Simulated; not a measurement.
# O8C4H4, r2SCAN: a self-consistent calculation at fixed positions

Program: an electronic-structure code (development build), plane waves with its own PAW datasets. The cell is disordered. It was generated, and needn't be a real material.

## Input

Lengths are in Å, energies in eV and positions fractional. Keys for the starting density, mixing and convergence are left out.

```yaml
crystal:
  lattice:
    - [5.20876, 0.247009, 0.40484]
    - [-0.590633, 6.401683, 0.829405]
    - [-0.436602, -0.628239, 4.742355]
  atoms:
    - { symbol: O, position: [0.785718, 0.421715, 0.968102] }
    - { symbol: O, position: [0.106076, 0.21905, 0.550816] }
    - { symbol: O, position: [0.821104, 0.457405, 0.435305] }
    - { symbol: O, position: [0.270935, 0.487775, 0.868947] }
    - { symbol: O, position: [0.50446, 0.216879, 0.734208] }
    - { symbol: O, position: [0.581293, 0.680843, 0.661555] }
    - { symbol: O, position: [0.025377, 0.726987, 0.655347] }
    - { symbol: O, position: [0.168475, 0.128817, 0.005364] }
    - { symbol: C, position: [0.026281, 0.702689, 0.1452] }
    - { symbol: C, position: [0.491068, 0.739604, 0.185201] }
    - { symbol: C, position: [0.773927, 0.960034, 0.902868] }
    - { symbol: C, position: [0.58492, 0.168984, 0.259748] }
    - { symbol: H, position: [0.13023, 0.945361, 0.392341] }
    - { symbol: H, position: [0.282226, 0.361915, 0.241386] }
    - { symbol: H, position: [0.462802, 0.95128, 0.543647] }
    - { symbol: H, position: [0.79747, 0.91126, 0.341178] }
kpoints:
  mp_grid: { grid: [4, 3, 4], shift: [0.5, 0.5, 0.5] }
magnetization:
  spin_polarized: false
scf:
  occupations: { method: fermi_dirac }
  lower_state_search: "off"
hamiltonian:
  pseudopotentials: { kind: paw }
  xc: r2scan
basis:
  ecutwfc: 500
```

## Result

- Free energy: -5551.1409 eV per cell, -346.9463 eV per atom (its zero depends on the PAW datasets)
- Energy extrapolated to zero smearing: -5550.9414 eV per cell
- Valence electrons: 68
- k-points at the start of the run: 24
- Spin: not polarised

Electrons near each atom are the smooth valence density's integral over a sphere (radii in Å: O 0.95, C 1.06, H 0.66). The spheres may overlap, only waves up to 11 Å⁻¹ are summed, and the values aren't ionic charges.

| Atom | Electrons |
|---|---|
| O 1 | 5.13 |
| O 2 | 5.14 |
| O 3 | 5.11 |
| O 4 | 5.12 |
| O 5 | 5.15 |
| O 6 | 5.15 |
| O 7 | 5.18 |
| O 8 | 5.17 |
| C 9 | 2.82 |
| C 10 | 2.81 |
| C 11 | 2.81 |
| C 12 | 2.81 |
| H 13 | 0.37 |
| H 14 | 0.33 |
| H 15 | 0.39 |
| H 16 | 0.42 |

Long-wave Fourier components of the smooth valence density, as its integral over the cell times exp(-iG·r), in electrons:

| h k l | d, Å | Re | Im |
|---|---|---|---|
| 0 1 0 | 6.478 | -7.49 | -4.13 |
| 1 0 0 | 5.226 | 2.57 | 1.90 |
| 0 0 1 | 4.803 | 1.60 | 10.5 |
| 1 -1 0 | 4.137 | 2.76 | -5.75 |
| 1 1 0 | 4.002 | -4.95 | -3.25 |
| 0 1 1 | 3.867 | 0.96 | -5.41 |
| 0 1 -1 | 3.849 | 0.57 | 0.84 |
| 1 0 -1 | 3.572 | -3.99 | -0.89 |
| 1 0 1 | 3.501 | 1.25 | -5.03 |
| 0 2 0 | 3.239 | -7.13 | -6.61 |
| 1 -1 -1 | 3.164 | 1.60 | -3.16 |
| 1 -1 1 | 3.106 | 0.18 | 6.71 |
| 1 1 -1 | 3.093 | 8.42 | 4.79 |
| 1 1 1 | 3.056 | -3.07 | 2.73 |

This state isn't known to be the ground state.
